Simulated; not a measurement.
# K4ZnAs2, LDA: a self-consistent calculation at fixed positions

Program: an electronic-structure code (development build), plane waves with its own PAW datasets. The cell is strained, with displaced atoms. It was generated, and needn't be a real material.

## Input

Lengths are in Å, energies in eV and positions fractional. Keys for the starting density, mixing and convergence are left out.

```yaml
crystal:
  lattice:
    - [5.814593, 0.023178, 0.105801]
    - [2.926968, 4.858748, 0.067148]
    - [3.078554, 1.652928, 8.921461]
  atoms:
    - { symbol: K, position: [0.76551, 0.84628, 0.615861] }
    - { symbol: K, position: [0.226298, 0.129001, 0.419918] }
    - { symbol: K, position: [0.622207, 0.692771, 0.133031] }
    - { symbol: K, position: [0.347194, 0.458041, 0.845884] }
    - { symbol: Zn, position: [0.985293, 0.962634, 0.013793] }
    - { symbol: As, position: [0.952645, 0.887655, 0.251475] }
    - { symbol: As, position: [0.089379, 0.116324, 0.770025] }
kpoints:
  mp_grid: { grid: [4, 4, 2], shift: [0.0, 0.5, 0.5] }
magnetization:
  spin_polarized: false
scf:
  occupations: { method: fermi_dirac }
  lower_state_search: "off"
hamiltonian:
  pseudopotentials: { kind: paw }
  xc: lda
basis:
  ecutwfc: 420
```

## Result

- Free energy: -18780.9847 eV per cell, -2682.9978 eV per atom (its zero depends on the PAW datasets)
- Energy extrapolated to zero smearing: -18780.9836 eV per cell
- Valence electrons: 78
- k-points at the start of the run: 16
- Spin: not polarised

Electrons near each atom are the smooth valence density's integral over a sphere (radii in Å: K 1.40, Zn 1.40, As 1.40). The spheres may overlap, only waves up to 11 Å⁻¹ are summed, and the values aren't ionic charges.

| Atom | Electrons |
|---|---|
| K 1 | 7.83 |
| K 2 | 7.84 |
| K 3 | 7.84 |
| K 4 | 7.86 |
| Zn 5 | 11.70 |
| As 6 | 14.17 |
| As 7 | 14.13 |

Long-wave Fourier components of the smooth valence density, as its integral over the cell times exp(-iG·r), in electrons:

| h k l | d, Å | Re | Im |
|---|---|---|---|
| 0 0 1 | 8.859 | 9.93 | 1.04 |
| 1 1 1 | 4.947 | 25.3 | 0.77 |
| 1 0 0 | 4.858 | 26.3 | -2.94 |
| 0 1 0 | 4.764 | 28.8 | 7.39 |
| 1 0 1 | 4.697 | 15.4 | -1.10 |
| 1 1 0 | 4.629 | 10.2 | 0.92 |
| 0 1 1 | 4.562 | 15.5 | 0.20 |
| 0 0 2 | 4.430 | -13.8 | 0.27 |
| 1 1 2 | 4.064 | -3.64 | 5.70 |
| 1 0 -1 | 3.925 | -5.76 | 2.64 |
| 0 1 -1 | 3.905 | -16.6 | 8.21 |
| 1 0 2 | 3.682 | 11.9 | 4.48 |
| 0 1 2 | 3.592 | 14.0 | -2.02 |
| 1 1 -1 | 3.582 | 7.62 | 3.84 |

This state isn't known to be the ground state.
